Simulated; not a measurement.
# Co3SiLu, HSE06: a self-consistent calculation at fixed positions

Program: an electronic-structure code (development build), plane waves with its own PAW datasets. The cell is a known structure type with other elements put in, then strained and with its atoms displaced. It was generated, and needn't be a real material.

## Input

Lengths are in Å, energies in eV and positions fractional. Keys for the starting density, mixing and convergence are left out.

```yaml
crystal:
  lattice:
    - [4.217673, -0.05661, 0.072252]
    - [-0.05661, 4.270905, 0.036017]
    - [0.072252, 0.036017, 4.193471]
  atoms:
    - { symbol: Co, position: [0.968394, 0.568729, 0.546107], spin: 3.0 }
    - { symbol: Co, position: [0.502405, 0.041382, 0.505179], spin: 3.0 }
    - { symbol: Co, position: [0.493826, 0.521697, 0.993408], spin: 3.0 }
    - { symbol: Si, position: [0.514646, 0.511148, 0.517625] }
    - { symbol: Lu, position: [0.963669, 0.028518, 0.96788] }
kpoints:
  mp_grid: { grid: [4, 4, 4], shift: [0, 0, 0] }
magnetization:
  spin_polarized: true
scf:
  occupations: { method: gaussian, width: 0.2044 }
hamiltonian:
  pseudopotentials: { kind: paw }
  xc: hse06
basis:
  ecutwfc: 420
```

## Result

- Free energy: -30740.3280 eV per cell, -6148.0656 eV per atom (its zero depends on the PAW datasets)
- Energy extrapolated to zero smearing: -30740.3222 eV per cell
- Valence electrons: 80
- k-points at the start of the run: 36
- Spin: collinear
- Total spin moment of the cell: about 4.1 μB

Electrons near each atom are the smooth valence density's integral over a sphere (radii in Å: Co 1.39, Si 1.40, Lu 1.40). The spheres may overlap, only waves up to 11 Å⁻¹ are summed, and the values aren't ionic charges. The spin moments are the program's own, from other spheres that don't overlap.

| Atom | Electrons | Spin moment, μB |
|---|---|---|
| Co 1 | 16.99 | 1.55 |
| Co 2 | 16.90 | 1.66 |
| Co 3 | 16.95 | 1.62 |
| Si 4 | 5.26 | -0.03 |
| Lu 5 | 22.83 | -0.17 |

Long-wave Fourier components of the smooth valence density, as its integral over the cell times exp(-iG·r), in electrons:

| h k l | d, Å | Re | Im |
|---|---|---|---|
| 0 1 0 | 4.269 | 4.16 | 0.86 |
| 1 0 0 | 4.215 | 2.71 | 7.32 |
| 0 0 1 | 4.191 | 3.70 | 9.51 |
| 1 -1 0 | 3.041 | 6.95 | -1.63 |
| 1 0 1 | 3.025 | 4.19 | 6.47 |
| 0 1 1 | 3.018 | 3.13 | -3.35 |
| 0 1 -1 | 2.965 | 4.74 | -2.96 |
| 1 1 0 | 2.959 | 6.33 | 5.74 |
| 1 0 -1 | 2.922 | 6.97 | -5.18 |
| 1 -1 1 | 2.476 | 44.4 | 17.4 |
| 1 1 1 | 2.460 | 45.6 | -5.72 |
| 1 -1 -1 | 2.447 | 42.6 | 16.5 |
| 1 1 -1 | 2.377 | 46.4 | -5.73 |
| 0 2 0 | 2.135 | 37.6 | -20.1 |

This state isn't known to be the ground state.
